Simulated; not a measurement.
# Ru2O4, a composed functional: a self-consistent calculation at fixed positions

Program: an electronic-structure code (development build), plane waves with its own PAW datasets. The cell is strained, with displaced atoms. It was generated, and needn't be a real material.

## Input

Lengths are in Å, energies in eV and positions fractional. Keys for the starting density, mixing and convergence are left out.

```yaml
crystal:
  lattice:
    - [4.463798, 0.032357, -0.060937]
    - [0.032357, 4.353438, -0.005997]
    - [-0.042144, -0.004147, 3.000692]
  atoms:
    - { symbol: Ru, position: [0.001845, 0.996031, 0.990447], spin: 2.0 }
    - { symbol: Ru, position: [0.505732, 0.504017, 0.493021], spin: 2.0 }
    - { symbol: O, position: [0.301817, 0.295418, 0.013058], spin: 0.0 }
    - { symbol: O, position: [0.192704, 0.800231, 0.468007], spin: 0.0 }
    - { symbol: O, position: [0.684159, 0.679954, 0.010432], spin: 0.0 }
    - { symbol: O, position: [0.785209, 0.204463, 0.491477], spin: 0.0 }
kpoints:
  mp_grid: { grid: [4, 4, 6], shift: [0, 0, 0] }
magnetization:
  spin_polarized: true
scf:
  occupations: { method: fermi_dirac }
hamiltonian:
  pseudopotentials: { kind: paw }
  xc: { exchange: pbesol, correlation: pbesol, exx: { coeff: 0.159 } }
basis:
  ecutwfc: 420
```

## Result

- Free energy: -13900.1991 eV per cell, -2316.6999 eV per atom (its zero depends on the PAW datasets)
- Energy extrapolated to zero smearing: -13900.1900 eV per cell
- Valence electrons: 56
- k-points at the start of the run: 52
- Spin: collinear
- Total spin moment of the cell: about 0.1 μB

Electrons near each atom are the smooth valence density's integral over a sphere (radii in Å: Ru 1.40, O 0.95). The spheres may overlap, only waves up to 11 Å⁻¹ are summed, and the values aren't ionic charges. The spin moments are the program's own, from other spheres that don't overlap.

| Atom | Electrons | Spin moment, μB |
|---|---|---|
| Ru 1 | 16.09 | 0.74 |
| Ru 2 | 16.64 | -0.66 |
| O 3 | 5.82 | 0.07 |
| O 4 | 5.87 | 0.02 |
| O 5 | 5.88 | -0.03 |
| O 6 | 5.86 | -0.04 |

Long-wave Fourier components of the smooth valence density, as the integral over the cell of the density times exp(-iG·r), in electrons:

| h k l | d, Å | Re | Im |
|---|---|---|---|
| 1 0 0 | 4.462 | -0.77 | 0.33 |
| 0 1 0 | 4.353 | -0.59 | 0.26 |
| 1 1 0 | 3.139 | 21.9 | -0.79 |
| 1 -1 0 | 3.093 | 20.9 | -1.39 |
| 0 0 1 | 3.000 | 0.09 | -1.63 |
| 1 0 -1 | 2.522 | 11.5 | -1.43 |
| 0 1 -1 | 2.473 | 10.1 | -0.81 |
| 0 1 1 | 2.467 | 11.0 | 0.60 |
| 1 0 1 | 2.458 | 9.97 | -0.01 |
| 2 0 0 | 2.231 | 2.90 | -1.91 |
| 1 1 -1 | 2.192 | -11.6 | -0.12 |
| 0 2 0 | 2.176 | 2.74 | -0.61 |
| 1 -1 -1 | 2.172 | 12.4 | -0.23 |
| 1 1 1 | 2.146 | -11.2 | -0.84 |

This state isn't known to be the ground state.
